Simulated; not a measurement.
# Fe2C2F6, a composed functional: a self-consistent calculation at fixed positions

Program: an electronic-structure code (development build), plane waves with its own PAW datasets. The cell is a known structure type with other elements put in, at an estimated volume. It was generated, and needn't be a real material.

## Input

Lengths are in Å, energies in eV and positions fractional. Keys for the starting density, mixing and convergence are left out.

```yaml
crystal:
  lattice:
    - [5.06602194, 0.0, 0.0]
    - [-2.53301097, 4.3873108, 0.0]
    - [-2.53301097, 1.46243727, 5.53348265]
  atoms:
    - { symbol: Fe, position: [0.0, 0.0, 0.0] }
    - { symbol: Fe, position: [0.5, 0.5, 0.5] }
    - { symbol: C, position: [0.25, 0.75, 0.75] }
    - { symbol: C, position: [0.75, 0.25, 0.25] }
    - { symbol: F, position: [0.51975, 0.75, 0.75] }
    - { symbol: F, position: [0.25, 0.01975, 0.75] }
    - { symbol: F, position: [0.98025, 0.48025, 0.75] }
    - { symbol: F, position: [0.48025, 0.25, 0.25] }
    - { symbol: F, position: [0.75, 0.98025, 0.25] }
    - { symbol: F, position: [0.01975, 0.51975, 0.25] }
kpoints:
  mp_grid: { grid: [4, 4, 3], shift: [0.5, 0.5, 0.0] }
magnetization:
  spin_polarized: false
scf:
  occupations: { method: fermi_dirac, width: 0.0192 }
  lower_state_search: "off"
hamiltonian:
  pseudopotentials: { kind: paw }
  xc: { exchange: { slater: 0.66, rpw86: 0.34 }, correlation: lda }
basis:
  ecutwfc: 420
```

## Result

- Free energy: -14215.7059 eV per cell, -1421.5706 eV per atom (its zero depends on the PAW datasets)
- Energy extrapolated to zero smearing: -14215.6911 eV per cell
- Valence electrons: 82
- k-points at the start of the run: 16
- Spin: not polarised

Electrons near each atom are the smooth valence density's integral over a sphere (radii in Å: Fe 1.40, C 1.06, F 0.96). The spheres may overlap, only waves up to 11 Å⁻¹ are summed, and the values aren't ionic charges.

| Atom | Electrons |
|---|---|
| Fe 1 | 15.11 |
| Fe 2 | 15.11 |
| C 3 | 5.15 |
| C 4 | 5.15 |
| F 5 | 6.80 |
| F 6 | 6.80 |
| F 7 | 6.80 |
| F 8 | 6.80 |
| F 9 | 6.80 |
| F 10 | 6.80 |

Long-wave Fourier components of the smooth valence density, as its integral over the cell times exp(-iG·r), in electrons:

| h k l | d, Å | Re | Im |
|---|---|---|---|
| 1 -1 0 | 3.879 | 11.6 | 0.00 |
| 0 1 1 | 3.879 | 11.6 | 0.00 |
| 1 0 -1 | 3.879 | 11.6 | 0.00 |
| 1 0 1 | 3.015 | 35.1 | 0.00 |
| 0 1 -1 | 3.015 | 35.1 | 0.00 |
| 1 -1 -2 | 3.015 | 35.1 | 0.00 |
| 0 0 2 | 2.767 | -11.8 | 0.00 |
| 2 -1 -1 | 2.533 | 12.6 | 0.00 |
| 1 1 0 | 2.533 | 12.6 | 0.00 |
| 1 -2 -1 | 2.533 | 12.6 | 0.00 |
| 2 -1 0 | 2.303 | -20.0 | 0.00 |
| 1 1 1 | 2.303 | 20.0 | 0.00 |
| 1 1 -1 | 2.303 | -20.0 | 0.00 |
| 1 -2 0 | 2.303 | 20.0 | 0.00 |

This state isn't known to be the ground state.
